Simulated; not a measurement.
# Cu2Au2Hg4Mn4, r2SCAN: a self-consistent calculation at fixed positions

Program: an electronic-structure code (development build), plane waves with its own PAW datasets. The cell is a stack of two films. It was generated, and needn't be a real material.

## Input

Lengths are in Å, energies in eV and positions fractional. Keys for the starting density, mixing and convergence are left out.

```yaml
crystal:
  lattice:
    - [3.530823, 0.026139, 0.012894]
    - [-0.032398, -4.446937, 0.002947]
    - [0.052644, -0.009708, 14.512163]
  atoms:
    - { symbol: Cu, position: [0.606235, 0.279593, 0.209584] }
    - { symbol: Cu, position: [0.658854, 0.744373, 0.049498] }
    - { symbol: Au, position: [0.105834, 0.329044, 0.075064] }
    - { symbol: Au, position: [0.113259, 0.765965, 0.206151] }
    - { symbol: Hg, position: [0.944745, 0.83749, 0.384282] }
    - { symbol: Hg, position: [0.944951, 0.32341, 0.543042] }
    - { symbol: Hg, position: [0.006672, 0.79824, 0.714648] }
    - { symbol: Hg, position: [0.011725, 0.324885, 0.88166] }
    - { symbol: Mn, position: [0.474462, 0.318609, 0.362691] }
    - { symbol: Mn, position: [0.503258, 0.799304, 0.543426] }
    - { symbol: Mn, position: [0.521688, 0.290028, 0.710395] }
    - { symbol: Mn, position: [0.441943, 0.791486, 0.873802] }
kpoints:
  mp_grid: { grid: [5, 4, 2], shift: [0.0, 0.5, 0.0] }
magnetization:
  spin_polarized: false
scf:
  occupations: { method: fermi_dirac, width: 0.0293 }
  lower_state_search: "off"
hamiltonian:
  pseudopotentials: { kind: paw }
  xc: r2scan
basis:
  ecutwfc: 500
```

## Result

- Free energy: -110501.7139 eV per cell, -9208.4762 eV per atom (its zero depends on the PAW datasets)
- Energy extrapolated to zero smearing: -110501.6802 eV per cell
- Valence electrons: 216
- k-points at the start of the run: 20
- Spin: not polarised

Electrons near each atom are the smooth valence density's integral over a sphere (radii in Å: Cu 1.40, Au 1.40, Hg 1.40, Mn 1.40). The spheres may overlap, only waves up to 11 Å⁻¹ are summed, and the values aren't ionic charges.

| Atom | Electrons |
|---|---|
| Cu 1 | 18.50 |
| Cu 2 | 18.32 |
| Au 3 | 17.90 |
| Au 4 | 17.78 |
| Hg 5 | 18.69 |
| Hg 6 | 18.65 |
| Hg 7 | 18.66 |
| Hg 8 | 18.66 |
| Mn 9 | 14.10 |
| Mn 10 | 14.07 |
| Mn 11 | 14.02 |
| Mn 12 | 14.10 |

Long-wave Fourier components of the smooth valence density, as its integral over the cell times exp(-iG·r), in electrons:

| h k l | d, Å | Re | Im |
|---|---|---|---|
| 0 0 1 | 14.512 | 3.76 | -8.13 |
| 0 0 2 | 7.256 | -5.58 | -9.51 |
| 0 0 3 | 4.837 | -10.9 | -5.57 |
| 0 1 0 | 4.447 | -11.9 | 2.89 |
| 0 1 1 | 4.253 | -13.6 | 2.84 |
| 0 1 -1 | 4.250 | -6.69 | -0.32 |
| 0 1 2 | 3.794 | -7.46 | 11.7 |
| 0 1 -2 | 3.789 | -4.35 | -1.53 |
| 0 0 4 | 3.628 | -7.87 | -2.59 |
| 1 0 0 | 3.530 | 10.1 | 9.70 |
| 1 0 1 | 3.436 | 3.50 | -0.80 |
| 1 0 -1 | 3.425 | -5.35 | -10.6 |
| 0 1 3 | 3.276 | 17.2 | 3.91 |
| 0 1 -3 | 3.271 | -9.13 | 12.0 |

This state isn't known to be the ground state.
